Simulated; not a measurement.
# Se2Na2V2, LC-ωPBE: a self-consistent calculation at fixed positions

Program: an electronic-structure code (development build), plane waves with its own PAW datasets. The cell is a known structure type with other elements put in, at an estimated volume. It was generated, and needn't be a real material.

## Input

Lengths are in Å, energies in eV and positions fractional. Keys for the starting density, mixing and convergence are left out.

```yaml
crystal:
  lattice:
    - [4.092806, 0.0, 0.0]
    - [0.0, 4.092806, 0.0]
    - [0.0, 0.0, 6.808033]
  atoms:
    - { symbol: Se, position: [0.25, 0.25, 0.723], spin: 0.0 }
    - { symbol: Se, position: [0.75, 0.75, 0.277], spin: 0.0 }
    - { symbol: Na, position: [0.25, 0.25, 0.151], spin: 0.0 }
    - { symbol: Na, position: [0.75, 0.75, 0.849], spin: 0.0 }
    - { symbol: V, position: [0.75, 0.25, 0.5], spin: 2.0 }
    - { symbol: V, position: [0.25, 0.75, 0.5], spin: 2.0 }
kpoints:
  mp_grid: { grid: [5, 5, 3], shift: [0, 0, 0] }
magnetization:
  spin_polarized: true
scf:
  occupations: { method: fermi_dirac }
hamiltonian:
  pseudopotentials: { kind: paw }
  xc: lc_wpbe
basis:
  ecutwfc: 420
```

## Result

- Free energy: -19743.0478 eV per cell, -3290.5080 eV per atom (its zero depends on the PAW datasets)
- Energy extrapolated to zero smearing: -19743.0478 eV per cell
- Valence electrons: 76
- k-points at the start of the run: 12
- Spin: collinear
- Total spin moment of the cell: about 0.0 μB

Electrons near each atom are the smooth valence density's integral over a sphere (radii in Å: Se 1.40, Na 1.40, V 1.40). The spheres may overlap, only waves up to 11 Å⁻¹ are summed, and the values aren't ionic charges. The spin moments are the program's own, from other spheres that don't overlap.

| Atom | Electrons | Spin moment, μB |
|---|---|---|
| Se 1 | 15.31 | 0.00 |
| Se 2 | 15.31 | 0.00 |
| Na 3 | 8.33 | 0.01 |
| Na 4 | 8.33 | -0.01 |
| V 5 | 12.25 | 2.58 |
| V 6 | 12.25 | -2.58 |

Long-wave Fourier components of the smooth valence density, as its integral over the cell times exp(-iG·r), in electrons:

| h k l | d, Å | Re | Im |
|---|---|---|---|
| 0 0 1 | 6.808 | -19.0 | 0.00 |
| 0 1 0 | 4.093 | -0.12 | 0.00 |
| 0 1 1 | 3.508 | 12.2 | 0.00 |
| 0 1 -1 | 3.508 | -12.1 | 0.00 |
| 1 0 1 | 3.508 | 12.2 | 0.00 |
| 1 0 -1 | 3.508 | -12.2 | 0.00 |
| 0 0 2 | 3.404 | -8.59 | 0.00 |
| 1 1 0 | 2.894 | -18.1 | 0.00 |
| 1 -1 0 | 2.894 | 18.1 | 0.00 |
| 1 1 1 | 2.663 | -19.3 | 0.00 |
| 1 1 -1 | 2.663 | -19.5 | 0.00 |
| 1 -1 1 | 2.663 | 19.5 | 0.00 |
| 1 -1 -1 | 2.663 | 19.3 | 0.00 |
| 0 1 2 | 2.617 | -18.3 | 0.00 |

This state isn't known to be the ground state.
